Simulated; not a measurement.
# Cs4Si2Sb4, PBEsol: a self-consistent calculation at fixed positions

Program: an electronic-structure code (development build), plane waves with its own PAW datasets. The cell is a known structure type with other elements put in, then strained and with its atoms displaced. It was generated, and needn't be a real material.

## Input

Lengths are in Å, energies in eV and positions fractional. Keys for the starting density, mixing and convergence are left out.

```yaml
crystal:
  lattice:
    - [0.056237, 0.062482, 6.723128]
    - [7.383755, -3.98287, 3.387901]
    - [7.314206, 3.957507, -3.261543]
  atoms:
    - { symbol: Cs, position: [0.314708, 0.007336, 0.693183] }
    - { symbol: Cs, position: [0.674098, 0.988307, 0.297106] }
    - { symbol: Cs, position: [0.16173, 0.692727, 0.02214] }
    - { symbol: Cs, position: [0.839557, 0.321346, 0.97094] }
    - { symbol: Si, position: [0.248353, 0.499503, 0.491472] }
    - { symbol: Si, position: [0.731196, 0.512924, 0.489826] }
    - { symbol: Sb, position: [0.378009, 0.721198, 0.437062] }
    - { symbol: Sb, position: [0.671163, 0.223127, 0.577818] }
    - { symbol: Sb, position: [0.198457, 0.434885, 0.744768] }
    - { symbol: Sb, position: [0.822559, 0.569936, 0.252794] }
kpoints:
  mp_grid: { grid: [4, 3, 3], shift: [0.0, 0.0, 0.0] }
magnetization:
  spin_polarized: false
scf:
  occupations: { method: fermi_dirac }
  lower_state_search: "off"
hamiltonian:
  pseudopotentials: { kind: paw }
  xc: pbesol
basis:
  ecutwfc: 420
```

## Result

- Free energy: -49219.6926 eV per cell, -4921.9693 eV per atom (its zero depends on the PAW datasets)
- Energy extrapolated to zero smearing: -49219.6806 eV per cell
- Valence electrons: 104
- k-points at the start of the run: 19
- Spin: not polarised

Electrons near each atom are the smooth valence density's integral over a sphere (radii in Å: Cs 1.40, Si 1.40, Sb 1.40). The spheres may overlap, only waves up to 11 Å⁻¹ are summed, and the values aren't ionic charges.

| Atom | Electrons |
|---|---|
| Cs 1 | 6.69 |
| Cs 2 | 6.69 |
| Cs 3 | 6.69 |
| Cs 4 | 6.69 |
| Si 5 | 3.63 |
| Si 6 | 3.77 |
| Sb 7 | 13.56 |
| Sb 8 | 13.21 |
| Sb 9 | 13.31 |
| Sb 10 | 13.35 |

Long-wave Fourier components of the smooth valence density, as its integral over the cell times exp(-iG·r), in electrons:

| h k l | d, Å | Re | Im |
|---|---|---|---|
| 0 1 1 | 7.348 | 22.8 | 1.49 |
| 0 1 0 | 7.038 | -22.5 | 0.99 |
| 0 0 1 | 7.017 | -21.9 | 0.97 |
| 1 1 0 | 6.152 | 3.25 | 1.33 |
| 1 0 -1 | 6.074 | -1.84 | -1.01 |
| 1 0 0 | 5.194 | -4.47 | 1.50 |
| 1 1 -1 | 5.100 | 2.93 | -2.82 |
| 1 1 1 | 4.263 | -20.7 | 2.31 |
| 1 -1 -1 | 4.220 | 15.2 | -4.31 |
| 1 2 0 | 4.220 | 19.7 | 1.13 |
| 0 2 1 | 4.185 | -11.6 | 6.90 |
| 0 1 2 | 4.171 | -10.1 | -2.28 |
| 1 0 -2 | 4.160 | -13.9 | 1.44 |
| 0 1 -1 | 4.001 | -22.3 | -1.85 |

This state isn't known to be the ground state.
